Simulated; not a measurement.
# BaAl2C2Ge2, r2SCAN: a self-consistent calculation at fixed positions

Program: an electronic-structure code (development build), plane waves with its own PAW datasets. The cell is a known structure type with other elements put in, at an estimated volume. It was generated, and needn't be a real material.

## Input

Lengths are in Å, energies in eV and positions fractional. Keys for the starting density, mixing and convergence are left out.

```yaml
crystal:
  lattice:
    - [4.459662, 0.0, 0.0]
    - [-2.229831, 3.862181, 0.0]
    - [0.0, -2.574784, 8.434666]
  atoms:
    - { symbol: Ba, position: [0.0, 0.0, 0.0] }
    - { symbol: Al, position: [0.86435, 0.7287, 0.59305] }
    - { symbol: Al, position: [0.13565, 0.2713, 0.40695] }
    - { symbol: C, position: [0.4296, 0.8592, 0.2888] }
    - { symbol: C, position: [0.5704, 0.1408, 0.7112] }
    - { symbol: Ge, position: [0.75706, 0.51412, 0.27118] }
    - { symbol: Ge, position: [0.24294, 0.48588, 0.72882] }
kpoints:
  mp_grid: { grid: [5, 5, 2], shift: [0.0, 0.5, 0.0] }
magnetization:
  spin_polarized: false
scf:
  occupations: { method: fermi_dirac }
  lower_state_search: "off"
hamiltonian:
  pseudopotentials: { kind: paw }
  xc: r2scan
basis:
  ecutwfc: 500
```

## Result

- Free energy: -16147.0265 eV per cell, -2306.7181 eV per atom (its zero depends on the PAW datasets)
- Energy extrapolated to zero smearing: -16146.9890 eV per cell
- Valence electrons: 52
- k-points at the start of the run: 18
- Spin: not polarised

Electrons near each atom are the smooth valence density's integral over a sphere (radii in Å: Ba 1.40, Al 1.40, C 1.06, Ge 1.40). The spheres may overlap, only waves up to 11 Å⁻¹ are summed, and the values aren't ionic charges.

| Atom | Electrons |
|---|---|
| Ba 1 | 7.32 |
| Al 2 | 1.83 |
| Al 3 | 1.83 |
| C 4 | 3.17 |
| C 5 | 3.17 |
| Ge 6 | 12.80 |
| Ge 7 | 12.80 |

Long-wave Fourier components of the smooth valence density, as its integral over the cell times exp(-iG·r), in electrons:

| h k l | d, Å | Re | Im |
|---|---|---|---|
| 0 0 1 | 8.435 | -0.93 | 0.00 |
| 0 0 2 | 4.217 | -20.8 | 0.00 |
| 1 0 0 | 3.818 | 1.88 | 0.00 |
| 1 -1 0 | 3.818 | 1.88 | 0.00 |
| 0 1 -1 | 3.818 | 1.87 | 0.00 |
| 1 0 -1 | 3.694 | -13.4 | 0.00 |
| 1 -1 1 | 3.694 | -13.4 | 0.00 |
| 0 1 0 | 3.694 | -13.4 | 0.00 |
| 1 0 1 | 3.296 | 21.7 | 0.00 |
| 1 -1 -1 | 3.296 | 21.7 | 0.00 |
| 0 1 -2 | 3.296 | 21.7 | 0.00 |
| 0 1 1 | 3.070 | 10.2 | 0.00 |
| 1 0 -2 | 3.070 | 10.2 | 0.00 |
| 1 -1 2 | 3.070 | 10.2 | 0.00 |

This state isn't known to be the ground state.
